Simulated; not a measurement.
# Pd8Bi8, PBE: a self-consistent calculation at fixed positions

Program: an electronic-structure code (development build), plane waves with its own PAW datasets. The cell matches entry 9012856 of the Crystallography Open Database, at 1.002 times its volume per atom.

## Input

Lengths are in Å, energies in eV and positions fractional. Keys for the starting density, mixing and convergence are left out.

```yaml
crystal:
  lattice:
    - [4.35712, 3.604495, 0.0]
    - [4.35712, -3.604495, 0.0]
    - [0.0, 0.0, -10.670867]
  atoms:
    - { symbol: Pd, position: [0.108, 0.892, 0.725] }
    - { symbol: Pd, position: [0.892, 0.108, 0.225] }
    - { symbol: Pd, position: [0.65, 0.35, 0.725] }
    - { symbol: Pd, position: [0.35, 0.65, 0.225] }
    - { symbol: Pd, position: [0.399, 0.149, 0.553] }
    - { symbol: Pd, position: [0.601, 0.851, 0.053] }
    - { symbol: Pd, position: [0.851, 0.601, 0.553] }
    - { symbol: Pd, position: [0.149, 0.399, 0.053] }
    - { symbol: Bi, position: [0.108, 0.892, 0.0] }
    - { symbol: Bi, position: [0.892, 0.108, 0.5] }
    - { symbol: Bi, position: [0.65, 0.35, 0.0] }
    - { symbol: Bi, position: [0.35, 0.65, 0.5] }
    - { symbol: Bi, position: [0.399, 0.149, 0.278] }
    - { symbol: Bi, position: [0.601, 0.851, 0.778] }
    - { symbol: Bi, position: [0.851, 0.601, 0.278] }
    - { symbol: Bi, position: [0.149, 0.399, 0.778] }
kpoints:
  mp_grid: { grid: [3, 3, 2], shift: [0.5, 0.5, 0.0] }
magnetization:
  spin_polarized: false
scf:
  occupations: { method: fermi_dirac }
  lower_state_search: "off"
hamiltonian:
  pseudopotentials: { kind: paw }
  xc: pbe
basis:
  ecutwfc: 420
```

## Result

- Free energy: -154959.2363 eV per cell, -9684.9523 eV per atom (its zero depends on the PAW datasets)
- Energy extrapolated to zero smearing: -154959.1112 eV per cell
- Valence electrons: 264
- k-points at the start of the run: 8
- Spin: not polarised

Electrons near each atom are the smooth valence density's integral over a sphere (radii in Å: Pd 1.40, Bi 1.40). The spheres may overlap, only waves up to 11 Å⁻¹ are summed, and the values aren't ionic charges.

| Atom | Electrons |
|---|---|
| Pd 1 | 17.34 |
| Pd 2 | 17.34 |
| Pd 3 | 17.36 |
| Pd 4 | 17.36 |
| Pd 5 | 17.34 |
| Pd 6 | 17.34 |
| Pd 7 | 17.34 |
| Pd 8 | 17.34 |
| Bi 9 | 12.87 |
| Bi 10 | 12.87 |
| Bi 11 | 12.84 |
| Bi 12 | 12.84 |
| Bi 13 | 12.84 |
| Bi 14 | 12.84 |
| Bi 15 | 12.84 |
| Bi 16 | 12.84 |

Long-wave Fourier components of the smooth valence density, as its integral over the cell times exp(-iG·r), in electrons:

| h k l | d, Å | Re | Im |
|---|---|---|---|
| 0 1 0 | 5.555 | -1.23 | 0.00 |
| 1 0 0 | 5.555 | -1.23 | 0.00 |
| 0 0 2 | 5.335 | -7.32 | -41.2 |
| 1 0 1 | 4.927 | -2.76 | -3.67 |
| 1 0 -1 | 4.927 | 2.76 | -3.67 |
| 0 1 1 | 4.927 | 2.76 | 3.67 |
| 0 1 -1 | 4.927 | -2.76 | 3.67 |
| 1 1 0 | 4.357 | 4.55 | 0.00 |
| 0 1 2 | 3.848 | -1.87 | 0.56 |
| 0 1 -2 | 3.848 | -1.87 | -0.56 |
| 1 0 2 | 3.848 | -1.87 | 0.56 |
| 1 0 -2 | 3.848 | -1.87 | -0.56 |
| 1 -1 0 | 3.604 | -4.41 | 0.00 |
| 1 -1 1 | 3.415 | 30.3 | 27.9 |

This state isn't known to be the ground state.
